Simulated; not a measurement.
# DyN, HSE06: a self-consistent calculation at fixed positions

Program: an electronic-structure code (development build), plane waves with its own PAW datasets. The cell matches entry 9008624 of the Crystallography Open Database, at 1.034 times its volume per atom.

## Input

Lengths are in Å, energies in eV and positions fractional. Keys for the starting density, mixing and convergence are left out.

```yaml
crystal:
  lattice:
    - [0.0, 2.480311, 2.480311]
    - [2.480311, 0.0, 2.480311]
    - [2.480311, 2.480311, 0.0]
  atoms:
    - { symbol: Dy, position: [0.0, 0.0, 0.0], spin: 5.0 }
    - { symbol: "N", position: [0.5, 0.5, 0.5] }
kpoints:
  mp_grid: { grid: [4, 4, 4], shift: [0, 0, 0] }
magnetization:
  spin_polarized: true
scf:
  occupations: { method: fermi_dirac }
hamiltonian:
  pseudopotentials: { kind: paw }
  xc: hse06
basis:
  ecutwfc: 420
```

## Result

The hybrid ran on the mesh above. Its free energy and density were then corrected to a 6×6×6 mesh, by adding the change that a PBE run showed between the two meshes.

- Free energy: -10993.6396 eV per cell, -5496.8198 eV per atom (its zero depends on the PAW datasets)
- Valence electrons: 25
- Spin: collinear
- Total spin moment of the cell: about 5.0 μB

Electrons near each atom are the smooth valence density's integral over a sphere (radii in Å: Dy 1.40, N 1.02). The spheres may overlap, only waves up to 11 Å⁻¹ are summed, and the values aren't ionic charges. The spin moments are the program's own, from other spheres that don't overlap.

| Atom | Electrons | Spin moment, μB |
|---|---|---|
| Dy 1 | 17.79 | 4.98 |
| N 2 | 4.85 | -0.05 |

Long-wave Fourier components of the smooth valence density, as its integral over the cell times exp(-iG·r), in electrons:

| h k l | d, Å | Re | Im |
|---|---|---|---|
| 0 0 1 | 2.864 | 8.69 | 0.00 |
| 0 1 0 | 2.864 | 8.69 | 0.00 |
| 1 0 0 | 2.864 | 8.72 | 0.00 |
| 1 1 1 | 2.864 | 8.69 | 0.00 |
| 0 1 1 | 2.480 | 13.7 | 0.00 |
| 1 0 1 | 2.480 | 13.7 | 0.00 |
| 1 1 0 | 2.480 | 13.7 | 0.00 |
| 0 1 -1 | 1.754 | 8.58 | 0.00 |
| 1 0 -1 | 1.754 | 8.61 | 0.00 |
| 1 1 2 | 1.754 | 8.58 | 0.00 |
| 1 2 1 | 1.754 | 8.58 | 0.00 |
| 1 -1 0 | 1.754 | 8.61 | 0.00 |
| 2 1 1 | 1.754 | 8.61 | 0.00 |
| 0 1 2 | 1.496 | 4.44 | 0.00 |

This state isn't known to be the ground state. A hybrid can settle in a wrong state on a partly filled d or f shell, so these values are doubtful.
